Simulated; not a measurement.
# O3Se2Co2Sb2, r2SCAN +U: a self-consistent calculation at fixed positions

Program: an electronic-structure code (development build), plane waves with its own PAW datasets. The cell is a known structure type with other elements put in, then strained and with its atoms displaced. It was generated, and needn't be a real material.

## Input

Lengths are in Å, energies in eV and positions fractional. Keys for the starting density, mixing and convergence are left out.

```yaml
crystal:
  lattice:
    - [-0.023741, 4.049727, -0.02407]
    - [4.008806, -0.023741, 0.05169]
    - [1.875562, 2.067463, -9.153621]
  atoms:
    - { symbol: O, position: [0.268972, 0.755746, 0.49665] }
    - { symbol: O, position: [0.75113, 0.21406, 0.480194] }
    - { symbol: O, position: [0.504868, 0.508138, 0.991244] }
    - { symbol: Se, position: [0.101256, 0.109538, 0.817033] }
    - { symbol: Se, position: [0.883099, 0.901851, 0.182662] }
    - { symbol: Co, position: [0.964198, 0.509433, 0.0013] }
    - { symbol: Co, position: [0.505551, 0.011934, 0.004244] }
    - { symbol: Sb, position: [0.70625, 0.704043, 0.633947] }
    - { symbol: Sb, position: [0.283216, 0.305264, 0.37082] }
kpoints:
  mp_grid: { grid: [5, 5, 2], shift: [0.0, 0.5, 0.5] }
magnetization:
  spin_polarized: true
scf:
  occupations: { method: methfessel_paxton, width: 0.2028 }
hamiltonian:
  pseudopotentials: { kind: paw }
  xc: r2scan
  hubbard:
    projectors: all-electron-ortho-atomic
    sites: [{ species: Co, l: d, u_eff: 4.98 }]
    double_counting: amf
basis:
  ecutwfc: 500
```

## Result

- Free energy: -35927.0067 eV per cell, -3991.8896 eV per atom (its zero depends on the PAW datasets)
- Energy extrapolated to zero smearing: -35927.0068 eV per cell
- Valence electrons: 114
- k-points at the start of the run: 25
- Spin: collinear
- Total spin moment of the cell: about 0.0 μB

Electrons near each atom are the smooth valence density's integral over a sphere (radii in Å: O 0.95, Se 1.40, Co 1.39, Sb 1.40). The spheres may overlap, only waves up to 11 Å⁻¹ are summed, and the values aren't ionic charges. The spin moments are the program's own, from other spheres that don't overlap.

| Atom | Electrons | Spin moment, μB |
|---|---|---|
| O 1 | 5.61 | 0.00 |
| O 2 | 5.63 | 0.00 |
| O 3 | 5.79 | 0.00 |
| Se 4 | 15.13 | 0.00 |
| Se 5 | 15.19 | 0.00 |
| Co 6 | 16.49 | 0.79 |
| Co 7 | 16.41 | -0.81 |
| Sb 8 | 12.65 | 0.00 |
| Sb 9 | 12.74 | 0.00 |

Long-wave Fourier components of the smooth valence density, as its integral over the cell times exp(-iG·r), in electrons:

| h k l | d, Å | Re | Im |
|---|---|---|---|
| 0 0 1 | 9.165 | 20.6 | -0.82 |
| 0 0 2 | 4.582 | 25.1 | 1.12 |
| 1 0 1 | 3.964 | 6.73 | 4.68 |
| 1 0 0 | 3.944 | 8.47 | 4.62 |
| 0 1 0 | 3.936 | 9.68 | -0.35 |
| 0 1 1 | 3.894 | 5.01 | -1.13 |
| 1 0 2 | 3.394 | 11.4 | 3.39 |
| 0 1 -1 | 3.391 | 6.50 | 0.52 |
| 1 0 -1 | 3.357 | 5.47 | 4.04 |
| 0 1 2 | 3.312 | 13.8 | -1.44 |
| 0 0 3 | 3.055 | 13.8 | -3.20 |
| 1 -1 0 | 2.865 | 9.92 | 0.40 |
| 1 1 1 | 2.832 | 8.88 | -1.10 |
| 1 -1 1 | 2.755 | -11.6 | -3.55 |

This state isn't known to be the ground state.
